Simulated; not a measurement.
# Ba2O6NaOs, a composed functional: a self-consistent calculation at fixed positions

Program: an electronic-structure code (development build), plane waves with its own PAW datasets. The cell is strained, with displaced atoms. It was generated, and needn't be a real material.

## Input

Lengths are in Å, energies in eV and positions fractional. Keys for the starting density, mixing and convergence are left out.

```yaml
crystal:
  lattice:
    - [-0.00499, 4.159166, 4.171]
    - [4.154618, -0.001141, 4.167151]
    - [4.159949, 4.160648, -0.006472]
  atoms:
    - { symbol: Ba, position: [0.249212, 0.256883, 0.266985] }
    - { symbol: Ba, position: [0.750022, 0.768866, 0.745253] }
    - { symbol: O, position: [0.763481, 0.207305, 0.24965] }
    - { symbol: O, position: [0.226706, 0.76462, 0.202473] }
    - { symbol: O, position: [0.205402, 0.769002, 0.779692] }
    - { symbol: O, position: [0.774779, 0.221579, 0.767348] }
    - { symbol: O, position: [0.205399, 0.204237, 0.777662] }
    - { symbol: O, position: [0.750996, 0.748789, 0.231601] }
    - { symbol: Na, position: [0.512141, 0.484612, 0.507024] }
    - { symbol: Os, position: [0.985632, 0.972041, 0.040491] }
kpoints:
  mp_grid: { grid: [4, 4, 4], shift: [0.5, 0.5, 0.0] }
magnetization:
  spin_polarized: false
scf:
  occupations: { method: fermi_dirac }
  lower_state_search: "off"
hamiltonian:
  pseudopotentials: { kind: paw }
  xc: { exchange: { rpbe: 0.76, b88: 0.24 }, correlation: pbesol }
basis:
  ecutwfc: 420
```

## Result

- Free energy: -28282.2768 eV per cell, -2828.2277 eV per atom (its zero depends on the PAW datasets)
- Energy extrapolated to zero smearing: -28282.1886 eV per cell
- Valence electrons: 81
- k-points at the start of the run: 32
- Spin: not polarised

Electrons near each atom are the smooth valence density's integral over a sphere (radii in Å: Ba 1.40, O 0.95, Na 1.40, Os 1.40). The spheres may overlap, only waves up to 11 Å⁻¹ are summed, and the values aren't ionic charges.

| Atom | Electrons |
|---|---|
| Ba 1 | 7.37 |
| Ba 2 | 7.38 |
| O 3 | 5.73 |
| O 4 | 5.88 |
| O 5 | 5.69 |
| O 6 | 5.66 |
| O 7 | 5.70 |
| O 8 | 5.69 |
| Na 9 | 8.67 |
| Os 10 | 16.37 |

Long-wave Fourier components of the smooth valence density, as the integral over the cell of the density times exp(-iG·r), in electrons:

| h k l | d, Å | Re | Im |
|---|---|---|---|
| 0 0 1 | 4.814 | 7.99 | -2.38 |
| 1 0 0 | 4.811 | 9.60 | 2.17 |
| 0 1 0 | 4.805 | 9.81 | 1.68 |
| 1 1 1 | 4.803 | 9.71 | 1.28 |
| 1 1 0 | 4.172 | 18.7 | 3.37 |
| 1 0 1 | 4.160 | 18.9 | -2.04 |
| 0 1 1 | 4.160 | 18.6 | 3.67 |
| 1 0 -1 | 2.950 | 13.3 | -0.98 |
| 0 1 -1 | 2.947 | 12.9 | 4.65 |
| 2 1 1 | 2.945 | 14.4 | -3.34 |
| 1 2 1 | 2.942 | 14.0 | -2.37 |
| 1 1 2 | 2.942 | 13.5 | -3.28 |
| 1 -1 0 | 2.942 | 13.8 | -1.20 |
| 1 1 -1 | 2.517 | -0.45 | 2.28 |

This state isn't known to be the ground state.
